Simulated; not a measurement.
# Ru2, PBE: a self-consistent calculation at fixed positions

Program: an electronic-structure code (development build), plane waves with its own PAW datasets. The cell matches entry 1534914 of the Crystallography Open Database, at 1.041 times its volume per atom.

## Input

Lengths are in Å, energies in eV and positions fractional. Keys for the starting density, mixing and convergence are left out.

```yaml
crystal:
  lattice:
    - [0.0, 1.94092163, 1.94092163]
    - [1.94092163, 0.0, 1.94092163]
    - [3.88184326, 3.88184326, 0.0]
  atoms:
    - { symbol: Ru, position: [0.0, 0.0, 0.0] }
    - { symbol: Ru, position: [0.0, 0.0, 0.5] }
kpoints:
  mp_grid: { grid: [8, 8, 4], shift: [0.0, 0.0, 0.5] }
magnetization:
  spin_polarized: false
scf:
  occupations: { method: methfessel_paxton, width: 0.045 }
hamiltonian:
  pseudopotentials: { kind: paw }
  xc: pbe
basis:
  ecutwfc: 420
```

## Result

- Free energy: -11757.0653 eV per cell, -5878.5326 eV per atom (its zero depends on the PAW datasets)
- Energy extrapolated to zero smearing: -11757.0651 eV per cell
- Valence electrons: 32
- k-points at the start of the run: 30
- Spin: not polarised

Electrons near each atom are the smooth valence density's integral over a sphere (radii in Å: Ru 1.40). The spheres may overlap, only waves up to 11 Å⁻¹ are summed, and the values aren't ionic charges.

| Atom | Electrons |
|---|---|
| Ru 1 | 15.20 |
| Ru 2 | 15.20 |

Long-wave Fourier components of the smooth valence density, as its integral over the cell times exp(-iG·r), in electrons:

| h k l | d, Å | Re | Im |
|---|---|---|---|
| 0 0 2 | 2.241 | 13.7 | 0.00 |
| 0 1 0 | 2.241 | 13.6 | 0.00 |
| 1 0 0 | 2.241 | 13.6 | 0.00 |
| 1 1 2 | 2.241 | 13.6 | 0.00 |
| 0 1 2 | 1.941 | 10.9 | 0.00 |
| 1 0 2 | 1.941 | 10.9 | 0.00 |
| 1 1 0 | 1.941 | 10.9 | 0.00 |
| 0 1 -2 | 1.372 | 4.79 | 0.00 |
| 1 0 -2 | 1.372 | 4.79 | 0.00 |
| 1 1 4 | 1.372 | 4.79 | 0.00 |
| 1 2 2 | 1.372 | 4.78 | 0.00 |
| 1 -1 0 | 1.372 | 4.78 | 0.00 |
| 2 1 2 | 1.372 | 4.78 | 0.00 |
| 0 1 4 | 1.170 | 2.50 | 0.00 |

This state isn't known to be the ground state.
